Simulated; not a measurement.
# Cr6Ir2, PBEsol: a self-consistent calculation at fixed positions

Program: an electronic-structure code (development build), plane waves with its own PAW datasets. The cell matches entry 1524369 of the Crystallography Open Database, at 0.973 times its volume per atom.

## Input

Lengths are in Å, energies in eV and positions fractional. Keys for the starting density, mixing and convergence are left out.

```yaml
crystal:
  lattice:
    - [4.64279, 0.0, 0.0]
    - [0.0, 4.64279, 0.0]
    - [0.0, 0.0, 4.64279]
  atoms:
    - { symbol: Cr, position: [0.25, 0.0, 0.5] }
    - { symbol: Cr, position: [0.5, 0.75, 0.0] }
    - { symbol: Cr, position: [0.75, 0.0, 0.5] }
    - { symbol: Cr, position: [0.5, 0.25, 0.0] }
    - { symbol: Cr, position: [0.0, 0.5, 0.75] }
    - { symbol: Cr, position: [0.0, 0.5, 0.25] }
    - { symbol: Ir, position: [0.0, 0.0, 0.0] }
    - { symbol: Ir, position: [0.5, 0.5, 0.5] }
kpoints:
  mp_grid: { grid: [4, 4, 4], shift: [0.0, 0.0, 0.0] }
magnetization:
  spin_polarized: false
scf:
  occupations: { method: gaussian, width: 0.1943 }
  lower_state_search: "off"
hamiltonian:
  pseudopotentials: { kind: paw }
  xc: pbesol
basis:
  ecutwfc: 420
```

## Result

- Free energy: -43693.6389 eV per cell, -5461.7049 eV per atom (its zero depends on the PAW datasets)
- Energy extrapolated to zero smearing: -43693.5135 eV per cell
- Valence electrons: 118
- k-points at the start of the run: 10
- Spin: not polarised

Electrons near each atom are the smooth valence density's integral over a sphere (radii in Å: Cr 1.40, Ir 1.40). The spheres may overlap, only waves up to 11 Å⁻¹ are summed, and the values aren't ionic charges.

| Atom | Electrons |
|---|---|
| Cr 1 | 13.93 |
| Cr 2 | 13.93 |
| Cr 3 | 13.93 |
| Cr 4 | 13.93 |
| Cr 5 | 13.93 |
| Cr 6 | 13.93 |
| Ir 7 | 16.35 |
| Ir 8 | 16.35 |

Long-wave Fourier components of the smooth valence density, as its integral over the cell times exp(-iG·r), in electrons:

| h k l | d, Å | Re | Im |
|---|---|---|---|
| 0 1 1 | 3.283 | 1.63 | 0.00 |
| 0 1 -1 | 3.283 | 1.63 | 0.00 |
| 1 0 1 | 3.283 | 1.63 | 0.00 |
| 1 0 -1 | 3.283 | 1.63 | 0.00 |
| 1 1 0 | 3.283 | 1.63 | 0.00 |
| 1 -1 0 | 3.283 | 1.63 | 0.00 |
| 0 0 2 | 2.321 | 29.9 | 0.00 |
| 0 2 0 | 2.321 | 29.9 | 0.00 |
| 2 0 0 | 2.321 | 29.9 | 0.00 |
| 0 1 2 | 2.076 | 27.2 | 0.00 |
| 0 1 -2 | 2.076 | 27.2 | 0.00 |
| 0 2 1 | 2.076 | -27.2 | 0.00 |
| 0 2 -1 | 2.076 | -27.2 | 0.00 |
| 1 0 2 | 2.076 | -27.2 | 0.00 |

This state isn't known to be the ground state.
